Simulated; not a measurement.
# P2Ni2Eu, PBE: a self-consistent calculation at fixed positions

Program: an electronic-structure code (development build), plane waves with its own PAW datasets. The cell matches entry 1527591 of the Crystallography Open Database, at 1.007 times its volume per atom.

## Input

Lengths are in Å, energies in eV and positions fractional. Keys for the starting density, mixing and convergence are left out.

```yaml
crystal:
  lattice:
    - [0.0, 3.947439, 0.0]
    - [3.947439, 0.0, 0.0]
    - [1.973719, 1.973719, -4.745848]
  atoms:
    - { symbol: P, position: [0.3748, 0.3748, 0.2504] }
    - { symbol: P, position: [0.6252, 0.6252, 0.7496] }
    - { symbol: Ni, position: [0.75, 0.25, 0.5] }
    - { symbol: Ni, position: [0.25, 0.75, 0.5] }
    - { symbol: Eu, position: [0.0, 0.0, 0.0] }
kpoints:
  mp_grid: { grid: [5, 5, 4], shift: [0.5, 0.5, 0.5] }
magnetization:
  spin_polarized: false
scf:
  occupations: { method: fermi_dirac }
  lower_state_search: "off"
hamiltonian:
  pseudopotentials: { kind: paw }
  xc: pbe
basis:
  ecutwfc: 420
```

## Result

- Free energy: -21955.8202 eV per cell, -4391.1640 eV per atom (its zero depends on the PAW datasets)
- Energy extrapolated to zero smearing: -21955.4055 eV per cell
- Valence electrons: 63
- k-points at the start of the run: 30
- Spin: not polarised

Electrons near each atom are the smooth valence density's integral over a sphere (radii in Å: P 1.39, Ni 1.38, Eu 1.40). The spheres may overlap, only waves up to 11 Å⁻¹ are summed, and the values aren't ionic charges.

| Atom | Electrons |
|---|---|
| P 1 | 4.90 |
| P 2 | 4.90 |
| Ni 3 | 18.03 |
| Ni 4 | 18.03 |
| Eu 5 | 14.85 |

Long-wave Fourier components of the smooth valence density, as its integral over the cell times exp(-iG·r), in electrons:

| h k l | d, Å | Re | Im |
|---|---|---|---|
| 0 0 1 | 4.746 | -18.8 | 0.00 |
| 0 1 0 | 3.645 | 7.72 | 0.00 |
| 0 1 1 | 3.645 | 7.72 | 0.00 |
| 1 0 0 | 3.645 | 7.72 | 0.00 |
| 1 0 1 | 3.645 | 7.72 | 0.00 |
| 1 1 1 | 2.791 | -14.4 | 0.00 |
| 1 -1 0 | 2.791 | -14.4 | 0.00 |
| 0 1 2 | 2.469 | 9.30 | 0.00 |
| 1 0 2 | 2.469 | 9.30 | 0.00 |
| 0 1 -1 | 2.469 | 9.30 | 0.00 |
| 1 0 -1 | 2.469 | 9.30 | 0.00 |
| 1 1 0 | 2.406 | 31.6 | 0.00 |
| 1 1 2 | 2.406 | 31.6 | 0.00 |
| 1 -1 1 | 2.406 | 31.6 | 0.00 |

This state isn't known to be the ground state.
